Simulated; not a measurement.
# U2, PBE: a self-consistent calculation at fixed positions

Program: an electronic-structure code (development build), plane waves with its own PAW datasets. The cell matches entry 1527120 of the Crystallography Open Database, at 1.000 times its volume per atom.

## Input

Lengths are in Å, energies in eV and positions fractional. Keys for the starting density, mixing and convergence are left out.

```yaml
crystal:
  lattice:
    - [1.4222, 2.93445, 0.0]
    - [1.4222, -2.93445, 0.0]
    - [0.0, 0.0, -4.9316]
  atoms:
    - { symbol: U, position: [0.10228, 0.89772, 0.75] }
    - { symbol: U, position: [0.89772, 0.10228, 0.25] }
kpoints:
  mp_grid: { grid: [7, 7, 4], shift: [0.5, 0.5, 0.5] }
magnetization:
  spin_polarized: false
scf:
  occupations: { method: fermi_dirac }
  lower_state_search: "off"
hamiltonian:
  pseudopotentials: { kind: paw }
  xc: pbe
basis:
  ecutwfc: 420
```

## Result

- Free energy: -28181.1314 eV per cell, -14090.5657 eV per atom (its zero depends on the PAW datasets)
- Energy extrapolated to zero smearing: -28181.0514 eV per cell
- Valence electrons: 28
- k-points at the start of the run: 32
- Spin: not polarised

Electrons near each atom are the smooth valence density's integral over a sphere (radii in Å: U 1.40). The spheres may overlap, only waves up to 11 Å⁻¹ are summed, and the values aren't ionic charges.

| Atom | Electrons |
|---|---|
| U 1 | 11.56 |
| U 2 | 11.56 |

Long-wave Fourier components of the smooth valence density, as the integral over the cell of the density times exp(-iG·r), in electrons:

| h k l | d, Å | Re | Im |
|---|---|---|---|
| 1 -1 0 | 2.934 | 3.02 | 0.00 |
| 0 1 0 | 2.560 | 6.43 | 0.00 |
| 1 0 0 | 2.560 | 6.43 | 0.00 |
| 1 -1 1 | 2.522 | 7.31 | 0.00 |
| 1 -1 -1 | 2.522 | -7.31 | 0.00 |
| 0 0 2 | 2.466 | -7.18 | 0.00 |
| 0 1 1 | 2.272 | -3.43 | 0.00 |
| 0 1 -1 | 2.272 | 3.43 | 0.00 |
| 1 0 1 | 2.272 | 3.43 | 0.00 |
| 1 0 -1 | 2.272 | -3.43 | 0.00 |
| 1 -1 2 | 1.888 | -0.78 | 0.00 |
| 1 -1 -2 | 1.888 | -0.78 | 0.00 |
| 0 1 2 | 1.776 | -1.69 | 0.00 |
| 0 1 -2 | 1.776 | -1.69 | 0.00 |

This state isn't known to be the ground state.
